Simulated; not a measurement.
# TlBiS2, r2SCAN with spin-orbit coupling: a self-consistent calculation at fixed positions

Program: an electronic-structure code (development build), plane waves with its own PAW datasets. The cell is strained, with displaced atoms. It was generated, and needn't be a real material.

## Input

Lengths are in Å, energies in eV and positions fractional. Keys for the starting density, mixing and convergence are left out.

```yaml
crystal:
  lattice:
    - [2.138129, 3.498472, 0.004661]
    - [-2.109564, 3.48198, -0.084747]
    - [0.149306, -2.408955, 7.584479]
  atoms:
    - { symbol: Tl, position: [0.497702, 0.509578, 0.512319] }
    - { symbol: Bi, position: [0.044343, 0.969976, 0.999292] }
    - { symbol: S, position: [0.288083, 0.317343, 0.785358] }
    - { symbol: S, position: [0.719502, 0.703139, 0.192933] }
kpoints:
  mp_grid: { grid: [5, 5, 3], shift: [0.5, 0.0, 0.5] }
magnetization:
  noncollinear: true
  spin_orbit: true
scf:
  occupations: { method: fermi_dirac }
hamiltonian:
  pseudopotentials: { kind: paw_fr }
  xc: r2scan
basis:
  ecutwfc: 500
```

## Result

- Free energy: -25615.2631 eV per cell, -6403.8158 eV per atom (its zero depends on the PAW datasets)
- Energy extrapolated to zero smearing: -25615.2619 eV per cell
- Valence electrons: 40
- k-points at the start of the run: 38
- Spin: spinor wavefunctions, with every site's spin moment under 0.01 μB

Electrons near each atom are the smooth valence density's integral over a sphere (radii in Å: Tl 1.40, Bi 1.40, S 1.32). The spheres may overlap, only waves up to 11 Å⁻¹ are summed, and the values aren't ionic charges.

| Atom | Electrons |
|---|---|
| Tl 1 | 11.15 |
| Bi 2 | 12.68 |
| S 3 | 5.27 |
| S 4 | 5.24 |

Long-wave Fourier components of the smooth valence density, as the integral over the cell of the density times exp(-iG·r), in electrons:

| h k l | d, Å | Re | Im |
|---|---|---|---|
| 0 0 1 | 7.551 | 4.77 | 1.16 |
| 0 0 2 | 3.776 | 11.9 | -2.01 |
| 1 0 0 | 3.608 | -0.76 | -2.59 |
| 0 1 0 | 3.542 | -1.47 | 2.31 |
| 0 1 -1 | 3.490 | 10.3 | 2.66 |
| 1 1 -1 | 3.461 | 2.82 | -1.37 |
| 1 0 -1 | 3.442 | 9.95 | -1.18 |
| 1 1 0 | 3.314 | 11.1 | -0.67 |
| 1 0 1 | 3.097 | 19.9 | -2.36 |
| 1 1 -2 | 3.001 | 19.9 | -1.26 |
| 0 1 1 | 2.982 | 18.7 | 0.51 |
| 0 1 -2 | 2.893 | -0.27 | 0.96 |
| 1 0 -2 | 2.805 | -0.98 | -2.85 |
| 1 1 1 | 2.735 | -2.44 | 0.21 |

This state isn't known to be the ground state.
